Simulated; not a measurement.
# Si2Mo10B4, a composed functional: a self-consistent calculation at fixed positions

Program: an electronic-structure code (development build), plane waves with its own PAW datasets. The cell is strained, with displaced atoms. It was generated, and needn't be a real material.

## Input

Lengths are in Å, energies in eV and positions fractional. Keys for the starting density, mixing and convergence are left out.

```yaml
crystal:
  lattice:
    - [-0.014572, 6.057465, 0.058139]
    - [5.899024, -0.014572, -0.039031]
    - [2.978031, 2.968113, -5.460178]
  atoms:
    - { symbol: Si, position: [0.271152, 0.247944, 0.483207] }
    - { symbol: Si, position: [0.75375, 0.743617, 0.502332] }
    - { symbol: Mo, position: [0.809657, 0.303088, 0.705466] }
    - { symbol: Mo, position: [0.287897, 0.49153, 0.721862] }
    - { symbol: Mo, position: [0.486297, 0.97648, 0.71289] }
    - { symbol: Mo, position: [0.999226, 0.785395, 0.710407] }
    - { symbol: Mo, position: [0.694778, 0.515063, 0.28564] }
    - { symbol: Mo, position: [0.210705, 0.713356, 0.282015] }
    - { symbol: Mo, position: [0.008466, 0.187807, 0.30011] }
    - { symbol: Mo, position: [0.506526, 0.007908, 0.28923] }
    - { symbol: Mo, position: [0.996845, 0.993578, 0.996551] }
    - { symbol: Mo, position: [0.508236, 0.506742, 0.981844] }
    - { symbol: B, position: [0.866308, 0.35889, 0.007176] }
    - { symbol: B, position: [0.36884, 0.110597, 0.011882] }
    - { symbol: B, position: [0.122541, 0.629484, 0.988743] }
    - { symbol: B, position: [0.629071, 0.890054, 0.98773] }
kpoints:
  mp_grid: { grid: [4, 4, 4], shift: [0.5, 0.0, 0.5] }
magnetization:
  spin_polarized: false
scf:
  occupations: { method: fermi_dirac }
  lower_state_search: "off"
hamiltonian:
  pseudopotentials: { kind: paw }
  xc: { exchange: r2scan, correlation: pbesol }
basis:
  ecutwfc: 500
```

## Result

- Free energy: -51663.7619 eV per cell, -3228.9851 eV per atom (its zero depends on the PAW datasets)
- Energy extrapolated to zero smearing: -51663.6267 eV per cell
- Valence electrons: 160
- k-points at the start of the run: 32
- Spin: not polarised

Electrons near each atom are the smooth valence density's integral over a sphere (radii in Å: Si 1.40, Mo 1.40, B 1.15). The spheres may overlap, only waves up to 11 Å⁻¹ are summed, and the values aren't ionic charges.

| Atom | Electrons |
|---|---|
| Si 1 | 4.27 |
| Si 2 | 4.32 |
| Mo 3 | 12.97 |
| Mo 4 | 13.07 |
| Mo 5 | 13.03 |
| Mo 6 | 13.14 |
| Mo 7 | 12.95 |
| Mo 8 | 13.07 |
| Mo 9 | 12.93 |
| Mo 10 | 13.11 |
| Mo 11 | 13.10 |
| Mo 12 | 13.10 |
| B 13 | 3.18 |
| B 14 | 3.22 |
| B 15 | 3.24 |
| B 16 | 3.22 |

Long-wave Fourier components of the smooth valence density, as its integral over the cell times exp(-iG·r), in electrons:

| h k l | d, Å | Re | Im |
|---|---|---|---|
| 0 0 1 | 5.469 | 4.94 | 1.53 |
| 1 0 0 | 5.342 | 0.19 | -0.94 |
| 1 0 1 | 5.256 | -0.23 | 1.67 |
| 0 1 1 | 5.220 | -1.55 | -2.33 |
| 0 1 0 | 5.163 | 0.90 | 3.30 |
| 1 -1 0 | 4.236 | -6.56 | -0.15 |
| 1 1 1 | 4.216 | -5.18 | 0.23 |
| 1 -1 -1 | 3.386 | 17.8 | 1.51 |
| 1 1 0 | 3.345 | 17.0 | -2.58 |
| 1 1 2 | 3.332 | 15.4 | 3.26 |
| 1 -1 1 | 3.312 | 14.5 | -1.81 |
| 1 0 -1 | 3.151 | -1.23 | -1.22 |
| 0 1 2 | 3.119 | 1.91 | -2.45 |
| 1 0 2 | 3.097 | 1.72 | 0.60 |

This state isn't known to be the ground state.
